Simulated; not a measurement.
# S6PdTa2, PBE: a self-consistent calculation at fixed positions

Program: an electronic-structure code (development build), plane waves with its own PAW datasets. The cell is strained, with displaced atoms. It was generated, and needn't be a real material.

## Input

Lengths are in Å, energies in eV and positions fractional. Keys for the starting density, mixing and convergence are left out.

```yaml
crystal:
  lattice:
    - [0.008836, 3.198639, -0.013899]
    - [6.02017, -1.583404, -0.049073]
    - [-1.517761, 1.633243, -9.098696]
  atoms:
    - { symbol: S, position: [0.998174, 0.782096, 0.751627] }
    - { symbol: S, position: [0.006081, 0.220975, 0.246409] }
    - { symbol: Pd, position: [0.026543, 0.033321, 0.989258] }
    - { symbol: S, position: [0.747218, 0.712625, 0.122914] }
    - { symbol: S, position: [0.212475, 0.286427, 0.865123] }
    - { symbol: Ta, position: [0.300999, 0.924667, 0.305543] }
    - { symbol: Ta, position: [0.692027, 0.07365, 0.68532] }
    - { symbol: S, position: [0.333736, 0.240189, 0.527441] }
    - { symbol: S, position: [0.716636, 0.782705, 0.472746] }
kpoints:
  mp_grid: { grid: [6, 3, 2], shift: [0.0, 0.5, 0.0] }
magnetization:
  spin_polarized: false
scf:
  occupations: { method: fermi_dirac }
  lower_state_search: "off"
hamiltonian:
  pseudopotentials: { kind: paw }
  xc: pbe
basis:
  ecutwfc: 420
```

## Result

- Free energy: -32255.9895 eV per cell, -3583.9988 eV per atom (its zero depends on the PAW datasets)
- Energy extrapolated to zero smearing: -32255.9656 eV per cell
- Valence electrons: 80
- k-points at the start of the run: 20
- Spin: not polarised

Electrons near each atom are the smooth valence density's integral over a sphere (radii in Å: S 1.32, Pd 1.40, Ta 1.40). The spheres may overlap, only waves up to 11 Å⁻¹ are summed, and the values aren't ionic charges.

| Atom | Electrons |
|---|---|
| S 1 | 5.35 |
| S 2 | 5.35 |
| Pd 3 | 17.61 |
| S 4 | 5.38 |
| S 5 | 5.74 |
| Ta 6 | 11.32 |
| Ta 7 | 11.35 |
| S 8 | 5.47 |
| S 9 | 5.57 |

Long-wave Fourier components of the smooth valence density, as its integral over the cell times exp(-iG·r), in electrons:

| h k l | d, Å | Re | Im |
|---|---|---|---|
| 0 0 1 | 9.105 | 5.21 | 1.19 |
| 0 1 0 | 5.951 | 35.3 | -3.34 |
| 0 1 -1 | 5.381 | -1.96 | -3.54 |
| 0 1 1 | 4.660 | 12.9 | -1.80 |
| 0 0 2 | 4.553 | 0.17 | 1.05 |
| 0 1 -2 | 3.923 | 2.33 | -4.04 |
| 0 1 2 | 3.371 | 1.87 | -1.27 |
| 1 0 0 | 3.067 | 11.2 | -1.74 |
| 1 -1 1 | 3.065 | 9.88 | 1.79 |
| 0 0 3 | 3.035 | 14.4 | 2.94 |
| 1 0 1 | 3.034 | 8.64 | -1.41 |
| 1 -1 0 | 3.016 | 13.0 | 0.56 |
| 0 2 0 | 2.975 | 4.03 | -3.86 |
| 0 2 -1 | 2.968 | 2.54 | -5.86 |

This state isn't known to be the ground state.
